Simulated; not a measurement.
# Cs2Ag6Se4, LDA with spin-orbit coupling: a self-consistent calculation at fixed positions

Program: an electronic-structure code (development build), plane waves with its own PAW datasets. The cell matches entry 1509996 of the Crystallography Open Database, at 1.049 times its volume per atom.

## Input

Lengths are in Å, energies in eV and positions fractional. Keys for the starting density, mixing and convergence are left out.

```yaml
crystal:
  lattice:
    - [0.0, 4.512853, 0.0]
    - [8.506438, -2.256427, 0.0]
    - [3.553986, 0.0, -8.533703]
  atoms:
    - { symbol: Cs, position: [0.1369, 0.2738, 0.9542] }
    - { symbol: Cs, position: [0.8631, 0.7262, 0.0458] }
    - { symbol: Ag, position: [0.5903, 0.1806, 0.3615] }
    - { symbol: Ag, position: [0.4097, 0.8194, 0.6385] }
    - { symbol: Se, position: [0.522, 0.044, 0.7704] }
    - { symbol: Se, position: [0.478, 0.956, 0.2296] }
    - { symbol: Ag, position: [0.0566, 0.1132, 0.6005] }
    - { symbol: Ag, position: [0.9434, 0.8868, 0.3995] }
    - { symbol: Se, position: [0.1945, 0.389, 0.3152] }
    - { symbol: Se, position: [0.8055, 0.611, 0.6848] }
    - { symbol: Ag, position: [0.6891, 0.3782, 0.5585] }
    - { symbol: Ag, position: [0.3109, 0.6218, 0.4415] }
kpoints:
  mp_grid: { grid: [4, 3, 2], shift: [0.0, 0.0, 0.5] }
magnetization:
  noncollinear: true
  spin_orbit: true
scf:
  occupations: { method: cold, width: 0.245 }
hamiltonian:
  pseudopotentials: { kind: paw_fr }
  xc: lda
basis:
  ecutwfc: 420
```

## Result

- Free energy: -77318.3869 eV per cell, -6443.1989 eV per atom (its zero depends on the PAW datasets)
- Energy extrapolated to zero smearing: -77318.3996 eV per cell
- Valence electrons: 196
- k-points at the start of the run: 12
- Spin: spinor wavefunctions, with every site's spin moment under 0.01 μB

Electrons near each atom are the smooth valence density's integral over a sphere (radii in Å: Cs 1.40, Ag 1.40, Se 1.40). The spheres may overlap, only waves up to 11 Å⁻¹ are summed, and the values aren't ionic charges.

| Atom | Electrons |
|---|---|
| Cs 1 | 6.68 |
| Cs 2 | 6.68 |
| Ag 3 | 17.98 |
| Ag 4 | 17.98 |
| Se 5 | 14.96 |
| Se 6 | 14.96 |
| Ag 7 | 18.00 |
| Ag 8 | 18.00 |
| Se 9 | 14.90 |
| Se 10 | 14.90 |
| Ag 11 | 17.99 |
| Ag 12 | 17.99 |

Long-wave Fourier components of the smooth valence density, as its integral over the cell times exp(-iG·r), in electrons:

| h k l | d, Å | Re | Im |
|---|---|---|---|
| 0 0 1 | 8.534 | -79.2 | 0.00 |
| 0 1 0 | 7.853 | 20.0 | 0.00 |
| 0 1 1 | 7.357 | -4.17 | 0.00 |
| 0 1 -1 | 4.913 | 10.8 | 0.00 |
| 0 1 2 | 4.555 | -9.94 | 0.00 |
| 1 0 0 | 4.337 | -19.0 | 0.00 |
| 1 -1 0 | 4.337 | -19.0 | 0.00 |
| 0 0 2 | 4.267 | -8.04 | 0.00 |
| 0 2 1 | 4.239 | 25.0 | 0.00 |
| 1 0 1 | 4.044 | -11.8 | 0.00 |
| 1 -1 -1 | 4.044 | -11.8 | 0.00 |
| 0 2 0 | 3.926 | 3.78 | 0.00 |
| 1 -1 1 | 3.711 | 17.3 | 0.00 |
| 1 0 -1 | 3.711 | 17.3 | 0.00 |

This state isn't known to be the ground state.
